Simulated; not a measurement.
# Ga2CuCoRbAuO3, r2SCAN: a self-consistent calculation at fixed positions

Program: an electronic-structure code (development build), plane waves with its own PAW datasets. The cell is a stack of two films. It was generated, and needn't be a real material.

## Input

Lengths are in Å, energies in eV and positions fractional. Keys for the starting density, mixing and convergence are left out.

```yaml
crystal:
  lattice:
    - [5.055631, -0.00273, 0.015479]
    - [0.002263, -4.181331, 0.022599]
    - [0.018847, -0.033199, 6.161781]
  atoms:
    - { symbol: Ga, position: [0.408444, 0.611553, 0.199129] }
    - { symbol: Ga, position: [0.906865, 0.595148, 0.202423] }
    - { symbol: Cu, position: [0.671623, 0.094979, 0.195439] }
    - { symbol: Co, position: [0.169751, 0.124544, 0.202489] }
    - { symbol: Rb, position: [0.663784, 0.489449, 0.845031] }
    - { symbol: Au, position: [0.167214, 0.034571, 0.569576] }
    - { symbol: O, position: [0.157056, 0.523484, 0.546362] }
    - { symbol: O, position: [0.652322, 0.041798, 0.554691] }
    - { symbol: O, position: [0.161626, 0.012574, 0.856364] }
kpoints:
  mp_grid: { grid: [4, 4, 3], shift: [0.0, 0.5, 0.5] }
magnetization:
  spin_polarized: false
scf:
  occupations: { method: fermi_dirac }
  lower_state_search: "off"
hamiltonian:
  pseudopotentials: { kind: paw }
  xc: r2scan
total_charge: -1
basis:
  ecutwfc: 500
```

## Result

- Free energy: -37469.2603 eV per cell, -4163.2511 eV per atom (its zero depends on the PAW datasets)
- Energy extrapolated to zero smearing: -37469.1630 eV per cell
- Valence electrons: 109
- k-points at the start of the run: 24
- Spin: not polarised

Electrons near each atom are the smooth valence density's integral over a sphere (radii in Å: Ga 1.40, Cu 1.40, Co 1.39, Rb 1.40, Au 1.40, O 0.95). The spheres may overlap, only waves up to 11 Å⁻¹ are summed, and the values aren't ionic charges.

| Atom | Electrons |
|---|---|
| Ga 1 | 12.41 |
| Ga 2 | 12.41 |
| Cu 3 | 18.94 |
| Co 4 | 17.13 |
| Rb 5 | 7.72 |
| Au 6 | 18.50 |
| O 7 | 5.63 |
| O 8 | 5.50 |
| O 9 | 5.77 |

Long-wave Fourier components of the smooth valence density, as its integral over the cell times exp(-iG·r), in electrons:

| h k l | d, Å | Re | Im |
|---|---|---|---|
| 0 0 1 | 6.161 | -0.67 | -32.9 |
| 1 0 0 | 5.056 | 6.29 | -10.8 |
| 0 1 0 | 4.181 | 20.7 | -11.3 |
| 1 0 1 | 3.920 | -0.79 | 15.3 |
| 1 0 -1 | 3.897 | -12.9 | 8.91 |
| 0 1 1 | 3.477 | -12.9 | -0.62 |
| 0 1 -1 | 3.442 | -4.51 | 1.62 |
| 1 1 0 | 3.224 | 2.70 | -9.64 |
| 1 -1 0 | 3.220 | 4.78 | -6.79 |
| 0 0 2 | 3.081 | -24.8 | -33.6 |
| 1 1 1 | 2.871 | 11.0 | 4.57 |
| 1 -1 -1 | 2.859 | -9.54 | -6.84 |
| 1 -1 1 | 2.849 | 11.0 | 5.10 |
| 1 1 -1 | 2.842 | -6.34 | -6.82 |

This state isn't known to be the ground state.
